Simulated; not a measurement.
# BiBa2O6S, Hartree-Fock: a self-consistent calculation at fixed positions

Program: an electronic-structure code (development build), plane waves with its own PAW datasets. The cell is a known structure type with other elements put in, at an estimated volume. It was generated, and needn't be a real material.

## Input

Lengths are in Å, energies in eV and positions fractional. Keys for the starting density, mixing and convergence are left out.

```yaml
crystal:
  lattice:
    - [0.0, 4.270032, 4.270032]
    - [4.270032, 0.0, 4.270032]
    - [4.270032, 4.270032, 0.0]
  atoms:
    - { symbol: Bi, position: [0.0, 0.0, 0.0] }
    - { symbol: Ba, position: [0.25, 0.25, 0.25] }
    - { symbol: Ba, position: [0.75, 0.75, 0.75] }
    - { symbol: O, position: [0.765, 0.235, 0.235] }
    - { symbol: O, position: [0.235, 0.765, 0.235] }
    - { symbol: O, position: [0.235, 0.765, 0.765] }
    - { symbol: O, position: [0.765, 0.235, 0.765] }
    - { symbol: O, position: [0.235, 0.235, 0.765] }
    - { symbol: O, position: [0.765, 0.765, 0.235] }
    - { symbol: S, position: [0.5, 0.5, 0.5] }
kpoints:
  mp_grid: { grid: [2, 2, 2], shift: [0, 0, 0] }
magnetization:
  spin_polarized: false
scf:
  occupations: { method: fermi_dirac }
hamiltonian:
  pseudopotentials: { kind: paw }
  xc: hf
basis:
  ecutwfc: 420
```

## Result

The hybrid ran on the mesh above. Its free energy and density were then corrected to a 4×4×4 mesh, by adding the change that a PBE run showed between the two meshes.

- Free energy: -28260.9146 eV per cell, -2826.0915 eV per atom (its zero depends on the PAW datasets)
- Valence electrons: 77
- k-points at the start of the run: 3
- Spin: not polarised

Electrons near each atom are the smooth valence density's integral over a sphere (radii in Å: Bi 1.40, Ba 1.40, O 0.95, S 1.32). The spheres may overlap, only waves up to 11 Å⁻¹ are summed, and the values aren't ionic charges.

| Atom | Electrons |
|---|---|
| Bi 1 | 13.53 |
| Ba 2 | 7.25 |
| Ba 3 | 7.25 |
| O 4 | 5.75 |
| O 5 | 5.75 |
| O 6 | 5.75 |
| O 7 | 5.75 |
| O 8 | 5.75 |
| O 9 | 5.75 |
| S 10 | 4.49 |

Long-wave Fourier components of the smooth valence density, as its integral over the cell times exp(-iG·r), in electrons:

| h k l | d, Å | Re | Im |
|---|---|---|---|
| 0 0 1 | 4.931 | 10.3 | 0.00 |
| 0 1 0 | 4.931 | 10.3 | 0.00 |
| 1 0 0 | 4.931 | 10.3 | 0.00 |
| 1 1 1 | 4.931 | 10.3 | 0.00 |
| 0 1 1 | 4.270 | 13.7 | 0.00 |
| 1 0 1 | 4.270 | 13.7 | 0.00 |
| 1 1 0 | 4.270 | 13.7 | 0.00 |
| 0 1 -1 | 3.019 | 7.90 | 0.00 |
| 1 0 -1 | 3.019 | 7.90 | 0.00 |
| 1 1 2 | 3.019 | 7.90 | 0.00 |
| 1 2 1 | 3.019 | 7.90 | 0.00 |
| 1 -1 0 | 3.019 | 7.90 | 0.00 |
| 2 1 1 | 3.019 | 7.90 | 0.00 |
| 2 2 1 | 2.575 | 4.17 | 0.00 |

This state isn't known to be the ground state.
